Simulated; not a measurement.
# Mo6S8Eu, r2SCAN: a self-consistent calculation at fixed positions

Program: an electronic-structure code (development build), plane waves with its own PAW datasets. The cell is strained, with displaced atoms. It was generated, and needn't be a real material.

## Input

Lengths are in Å, energies in eV and positions fractional. Keys for the starting density, mixing and convergence are left out.

```yaml
crystal:
  lattice:
    - [6.547863, -0.019609, 0.009505]
    - [0.06584, 6.637193, -0.002144]
    - [0.221759, 0.08023, 6.616413]
  atoms:
    - { symbol: Mo, position: [0.562919, 0.20173, 0.375687] }
    - { symbol: Mo, position: [0.433894, 0.773243, 0.526224] }
    - { symbol: S, position: [0.73995, 0.364886, 0.094669] }
    - { symbol: S, position: [0.225608, 0.643224, 0.860354] }
    - { symbol: S, position: [0.142543, 0.782751, 0.387487] }
    - { symbol: S, position: [0.870048, 0.248051, 0.637836] }
    - { symbol: S, position: [0.36348, 0.119371, 0.756902] }
    - { symbol: S, position: [0.636213, 0.874441, 0.284204] }
    - { symbol: S, position: [0.272031, 0.203052, 0.243798] }
    - { symbol: S, position: [0.760082, 0.773502, 0.761205] }
    - { symbol: Mo, position: [0.419331, 0.550401, 0.240481] }
    - { symbol: Mo, position: [0.597057, 0.427233, 0.789828] }
    - { symbol: Eu, position: [0.994203, 0.003008, 0.95743] }
    - { symbol: Mo, position: [0.269785, 0.369006, 0.57792] }
    - { symbol: Mo, position: [0.785349, 0.581277, 0.407583] }
kpoints:
  mp_grid: { grid: [3, 3, 3], shift: [0.0, 0.0, 0.5] }
magnetization:
  spin_polarized: false
scf:
  occupations: { method: gaussian, width: 0.2314 }
  lower_state_search: standard
hamiltonian:
  pseudopotentials: { kind: paw }
  xc: r2scan
basis:
  ecutwfc: 500
```

## Result

- Free energy: -45833.9784 eV per cell, -3055.5986 eV per atom (its zero depends on the PAW datasets)
- Energy extrapolated to zero smearing: -45833.8755 eV per cell
- Valence electrons: 149
- k-points at the start of the run: 14
- Spin: not polarised

Electrons near each atom are the smooth valence density's integral over a sphere (radii in Å: Mo 1.40, S 1.32, Eu 1.40). The spheres may overlap, only waves up to 11 Å⁻¹ are summed, and the values aren't ionic charges.

| Atom | Electrons |
|---|---|
| Mo 1 | 13.18 |
| Mo 2 | 13.28 |
| S 3 | 5.65 |
| S 4 | 5.30 |
| S 5 | 5.60 |
| S 6 | 5.47 |
| S 7 | 5.67 |
| S 8 | 5.93 |
| S 9 | 5.72 |
| S 10 | 5.42 |
| Mo 11 | 12.90 |
| Mo 12 | 12.78 |
| Eu 13 | 14.72 |
| Mo 14 | 13.03 |
| Mo 15 | 12.67 |

Long-wave Fourier components of the smooth valence density, as the integral over the cell of the density times exp(-iG·r), in electrons:

| h k l | d, Å | Re | Im |
|---|---|---|---|
| 0 1 0 | 6.637 | -17.4 | -4.00 |
| 0 0 1 | 6.616 | -23.8 | -2.21 |
| 1 0 0 | 6.544 | -27.1 | 0.97 |
| 1 0 1 | 4.736 | 24.5 | 14.1 |
| 0 1 1 | 4.714 | 19.5 | -0.78 |
| 1 1 0 | 4.675 | 20.1 | 0.86 |
| 0 1 -1 | 4.658 | 10.1 | -5.95 |
| 1 -1 0 | 4.645 | 20.6 | -6.62 |
| 1 0 -1 | 4.574 | 20.3 | -5.43 |
| 1 1 1 | 3.879 | 24.2 | 5.30 |
| 1 -1 1 | 3.831 | 11.7 | 2.81 |
| 1 -1 -1 | 3.772 | 12.4 | -7.77 |
| 1 1 -1 | 3.760 | 18.0 | -1.44 |
| 0 2 0 | 3.318 | -1.22 | 0.55 |

This state isn't known to be the ground state. Spin polarisation was switched off, and a magnetic state may lie much lower.
